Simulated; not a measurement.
# Sr2MoFeO6, revPBE: a self-consistent calculation at fixed positions

Program: an electronic-structure code (development build), plane waves with its own PAW datasets. The cell matches entry 1526639 of the Crystallography Open Database, at 1.007 times its volume per atom.

## Input

Lengths are in Å, energies in eV and positions fractional. Keys for the starting density, mixing and convergence are left out.

```yaml
crystal:
  lattice:
    - [-2.792912, 2.792912, 3.96301929]
    - [2.792912, -2.792912, 3.96301929]
    - [2.792912, 2.792912, -3.96301929]
  atoms:
    - { symbol: Sr, position: [0.75, 0.25, 0.5] }
    - { symbol: Sr, position: [0.25, 0.75, 0.5] }
    - { symbol: Mo, position: [0.5, 0.5, 0.0] }
    - { symbol: Fe, position: [0.0, 0.0, 0.0] }
    - { symbol: O, position: [0.235, 0.235, 0.0] }
    - { symbol: O, position: [0.765, 0.765, 0.0] }
    - { symbol: O, position: [0.248, 0.248, 0.496] }
    - { symbol: O, position: [0.248, 0.752, 0.0] }
    - { symbol: O, position: [0.752, 0.752, 0.504] }
    - { symbol: O, position: [0.752, 0.248, 0.0] }
kpoints:
  mp_grid: { grid: [4, 4, 5], shift: [0.0, 0.0, 0.5] }
magnetization:
  spin_polarized: false
scf:
  occupations: { method: gaussian, width: 0.052 }
  lower_state_search: "off"
hamiltonian:
  pseudopotentials: { kind: paw }
  xc: revpbe
basis:
  ecutwfc: 420
```

## Result

- Free energy: -19962.0191 eV per cell, -1996.2019 eV per atom (its zero depends on the PAW datasets)
- Energy extrapolated to zero smearing: -19962.0191 eV per cell
- Valence electrons: 86
- k-points at the start of the run: 27
- Spin: not polarised

Electrons near each atom are the smooth valence density's integral over a sphere (radii in Å: Sr 1.40, Mo 1.40, Fe 1.40, O 0.95). The spheres may overlap, only waves up to 11 Å⁻¹ are summed, and the values aren't ionic charges.

| Atom | Electrons |
|---|---|
| Sr 1 | 8.03 |
| Sr 2 | 8.03 |
| Mo 3 | 13.05 |
| Fe 4 | 16.83 |
| O 5 | 5.69 |
| O 6 | 5.69 |
| O 7 | 5.70 |
| O 8 | 5.70 |
| O 9 | 5.70 |
| O 10 | 5.70 |

Long-wave Fourier components of the smooth valence density, as its integral over the cell times exp(-iG·r), in electrons:

| h k l | d, Å | Re | Im |
|---|---|---|---|
| 0 1 0 | 4.566 | 4.45 | 0.00 |
| 0 1 -1 | 4.566 | 4.45 | 0.00 |
| 1 0 0 | 4.566 | 4.45 | 0.00 |
| 1 0 -1 | 4.566 | 4.45 | 0.00 |
| 1 1 -1 | 3.963 | 20.5 | 0.00 |
| 0 0 1 | 3.950 | 20.4 | 0.00 |
| 1 -1 0 | 3.950 | 20.4 | 0.00 |
| 0 2 -1 | 2.798 | 17.9 | 0.00 |
| 1 1 0 | 2.798 | 17.9 | 0.00 |
| 1 1 -2 | 2.798 | 17.9 | 0.00 |
| 2 0 -1 | 2.798 | 17.9 | 0.00 |
| 1 -1 1 | 2.793 | 17.7 | 0.00 |
| 1 -1 -1 | 2.793 | 17.7 | 0.00 |
| 1 2 -2 | 2.388 | 2.12 | 0.00 |

This state isn't known to be the ground state.
